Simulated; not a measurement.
# BiRb2LaF6, a composed functional: a self-consistent calculation at fixed positions

Program: an electronic-structure code (development build), plane waves with its own PAW datasets. The cell is a known structure type with other elements put in, at an estimated volume. It was generated, and needn't be a real material.

## Input

Lengths are in Å, energies in eV and positions fractional. Keys for the starting density, mixing and convergence are left out.

```yaml
crystal:
  lattice:
    - [0.0, 4.624564, 4.624564]
    - [4.624564, 0.0, 4.624564]
    - [4.624564, 4.624564, 0.0]
  atoms:
    - { symbol: Bi, position: [0.0, 0.0, 0.0] }
    - { symbol: Rb, position: [0.25, 0.25, 0.25] }
    - { symbol: Rb, position: [0.75, 0.75, 0.75] }
    - { symbol: La, position: [0.5, 0.5, 0.5] }
    - { symbol: F, position: [0.76, 0.24, 0.24] }
    - { symbol: F, position: [0.24, 0.76, 0.24] }
    - { symbol: F, position: [0.24, 0.76, 0.76] }
    - { symbol: F, position: [0.76, 0.24, 0.76] }
    - { symbol: F, position: [0.24, 0.24, 0.76] }
    - { symbol: F, position: [0.76, 0.76, 0.24] }
kpoints:
  mp_grid: { grid: [2, 2, 2], shift: [0, 0, 0] }
magnetization:
  spin_polarized: false
scf:
  occupations: { method: fermi_dirac, width: 0.0155 }
hamiltonian:
  pseudopotentials: { kind: paw }
  xc: { exchange: pbe, correlation: pbe, exx: { coeff: 0.441 } }
basis:
  ecutwfc: 420
```

## Result

The hybrid ran on the mesh above. Its free energy and density were then corrected to a 4×4×4 mesh, by adding the change that a PBE run showed between the two meshes.

- Free energy: -30052.1790 eV per cell, -3005.2179 eV per atom (its zero depends on the PAW datasets)
- Valence electrons: 86
- k-points at the start of the run: 3
- Spin: not polarised

Electrons near each atom are the smooth valence density's integral over a sphere (radii in Å: Bi 1.40, Rb 1.40, La 1.40, F 0.96). The spheres may overlap, only waves up to 11 Å⁻¹ are summed, and the values aren't ionic charges.

| Atom | Electrons |
|---|---|
| Bi 1 | 12.74 |
| Rb 2 | 7.47 |
| Rb 3 | 7.47 |
| La 4 | 8.02 |
| F 5 | 6.79 |
| F 6 | 6.79 |
| F 7 | 6.79 |
| F 8 | 6.79 |
| F 9 | 6.79 |
| F 10 | 6.79 |

Long-wave Fourier components of the smooth valence density, as its integral over the cell times exp(-iG·r), in electrons:

| h k l | d, Å | Re | Im |
|---|---|---|---|
| 0 0 1 | 5.340 | 6.78 | 0.00 |
| 0 1 0 | 5.340 | 6.78 | 0.00 |
| 1 0 0 | 5.340 | 6.78 | 0.00 |
| 1 1 1 | 5.340 | 6.78 | 0.00 |
| 0 1 1 | 4.625 | 18.0 | 0.00 |
| 1 0 1 | 4.625 | 18.0 | 0.00 |
| 1 1 0 | 4.625 | 18.0 | 0.00 |
| 0 1 -1 | 3.270 | 10.8 | 0.00 |
| 1 0 -1 | 3.270 | 10.8 | 0.00 |
| 1 1 2 | 3.270 | 10.8 | 0.00 |
| 1 2 1 | 3.270 | 10.8 | 0.00 |
| 1 -1 0 | 3.270 | 10.8 | 0.00 |
| 2 1 1 | 3.270 | 10.8 | 0.00 |
| 0 1 2 | 2.789 | 3.08 | 0.00 |

This state isn't known to be the ground state.
